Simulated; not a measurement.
# S4Ga2Tl2, a composed functional: a self-consistent calculation at fixed positions

Program: an electronic-structure code (development build), plane waves with its own PAW datasets. The cell is a known structure type with other elements put in, at an estimated volume. It was generated, and needn't be a real material.

## Input

Lengths are in Å, energies in eV and positions fractional. Keys for the starting density, mixing and convergence are left out.

```yaml
crystal:
  lattice:
    - [-3.786107, 3.786107, 3.22244]
    - [3.786107, -3.786107, 3.22244]
    - [3.786107, 3.786107, -3.22244]
  atoms:
    - { symbol: S, position: [0.6731, 0.1731, 0.8462] }
    - { symbol: S, position: [0.1731, 0.3269, 0.5] }
    - { symbol: S, position: [0.3269, 0.8269, 0.1538] }
    - { symbol: S, position: [0.8269, 0.6731, 0.5] }
    - { symbol: Ga, position: [0.25, 0.25, 0.0] }
    - { symbol: Ga, position: [0.75, 0.75, 0.0] }
    - { symbol: Tl, position: [0.75, 0.25, 0.5] }
    - { symbol: Tl, position: [0.25, 0.75, 0.5] }
kpoints:
  mp_grid: { grid: [4, 4, 4], shift: [0.5, 0.5, 0.5] }
magnetization:
  spin_polarized: false
scf:
  occupations: { method: fermi_dirac }
  lower_state_search: "off"
hamiltonian:
  pseudopotentials: { kind: paw }
  xc:
    exchange: { pbe: { weight: 1.0, kappa: 0.996, mu: 0.1597 } }
    correlation: pbe
basis:
  ecutwfc: 420
```

## Result

- Free energy: -33767.4625 eV per cell, -4220.9328 eV per atom (its zero depends on the PAW datasets)
- Energy extrapolated to zero smearing: -33767.4607 eV per cell
- Valence electrons: 76
- k-points at the start of the run: 11
- Spin: not polarised

Electrons near each atom are the smooth valence density's integral over a sphere (radii in Å: S 1.32, Ga 1.40, Tl 1.40). The spheres may overlap, only waves up to 11 Å⁻¹ are summed, and the values aren't ionic charges.

| Atom | Electrons |
|---|---|
| S 1 | 5.30 |
| S 2 | 5.30 |
| S 3 | 5.30 |
| S 4 | 5.30 |
| Ga 5 | 11.50 |
| Ga 6 | 11.50 |
| Tl 7 | 11.51 |
| Tl 8 | 11.51 |

Long-wave Fourier components of the smooth valence density, as the integral over the cell of the density times exp(-iG·r), in electrons:

| h k l | d, Å | Re | Im |
|---|---|---|---|
| 0 0 1 | 5.354 | -2.15 | 0.00 |
| 1 -1 0 | 5.354 | -2.15 | 0.00 |
| 1 -1 1 | 3.786 | 28.9 | 0.00 |
| 1 -1 -1 | 3.786 | 28.9 | 0.00 |
| 1 1 -1 | 3.222 | -21.4 | 0.00 |
| 2 -1 -1 | 2.998 | -7.65 | 0.00 |
| 0 1 1 | 2.998 | 7.65 | 0.00 |
| 0 1 -2 | 2.998 | -7.65 | 0.00 |
| 1 0 1 | 2.998 | -7.65 | 0.00 |
| 1 0 -2 | 2.998 | 7.65 | 0.00 |
| 1 -2 0 | 2.998 | -7.65 | 0.00 |
| 1 -2 1 | 2.998 | 7.65 | 0.00 |
| 2 -1 0 | 2.998 | 7.65 | 0.00 |
| 0 2 -1 | 2.761 | -6.63 | 0.00 |

This state isn't known to be the ground state.
